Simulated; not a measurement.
# Hg2In2, a composed functional: a self-consistent calculation at fixed positions

Program: an electronic-structure code (development build), plane waves with its own PAW datasets. The cell is strained, with displaced atoms. It was generated, and needn't be a real material.

## Input

Lengths are in Å, energies in eV and positions fractional. Keys for the starting density, mixing and convergence are left out.

```yaml
crystal:
  lattice:
    - [5.367065, 2.997654, 0.034721]
    - [-1.840232, 3.086353, 0.019024]
    - [0.035165, -2.010507, 4.256631]
  atoms:
    - { symbol: Hg, position: [0.939414, 0.953232, 0.952118] }
    - { symbol: Hg, position: [0.495543, 0.43904, 0.046645] }
    - { symbol: In, position: [0.249815, 0.683781, 0.508895] }
    - { symbol: In, position: [0.736814, 0.203659, 0.465772] }
kpoints:
  mp_grid: { grid: [2, 4, 3], shift: [0, 0, 0] }
magnetization:
  spin_polarized: false
scf:
  occupations: { method: fermi_dirac }
hamiltonian:
  pseudopotentials: { kind: paw }
  xc: { preset: r2scan0, exx: 0.339 }
basis:
  ecutwfc: 500
```

## Result

The hybrid ran on the mesh above. Its free energy and density were then corrected to a 3×5×4 mesh, by adding the change that an r2SCAN run showed between the two meshes.

- Free energy: -38870.9576 eV per cell, -9717.7394 eV per atom (its zero depends on the PAW datasets)
- Valence electrons: 66
- k-points at the start of the run: 14
- Spin: not polarised

Electrons near each atom are the smooth valence density's integral over a sphere (radii in Å: Hg 1.40, In 1.40). The spheres may overlap, only waves up to 11 Å⁻¹ are summed, and the values aren't ionic charges.

| Atom | Electrons |
|---|---|
| Hg 1 | 18.67 |
| Hg 2 | 18.73 |
| In 3 | 11.37 |
| In 4 | 11.53 |

Long-wave Fourier components of the smooth valence density, as its integral over the cell times exp(-iG·r), in electrons:

| h k l | d, Å | Re | Im |
|---|---|---|---|
| 1 0 0 | 5.991 | -2.14 | 5.99 |
| 0 0 1 | 4.271 | 10.9 | -1.40 |
| 1 0 -1 | 3.914 | -1.01 | -3.49 |
| 0 1 0 | 3.324 | -0.56 | -1.50 |
| 0 1 -1 | 3.298 | 6.06 | -7.66 |
| 1 0 1 | 3.162 | 0.30 | 12.0 |
| 1 -1 0 | 3.052 | 10.1 | 1.36 |
| 2 0 0 | 2.996 | 6.57 | 8.09 |
| 1 1 -1 | 2.969 | 6.97 | 8.01 |
| 1 -1 1 | 2.816 | 33.8 | -5.84 |
| 1 1 0 | 2.780 | 32.8 | 17.4 |
| 2 0 -1 | 2.758 | 35.2 | 9.21 |
| 2 -1 0 | 2.358 | 1.11 | 7.12 |
| 2 1 -1 | 2.290 | -1.37 | -0.31 |

This state isn't known to be the ground state.
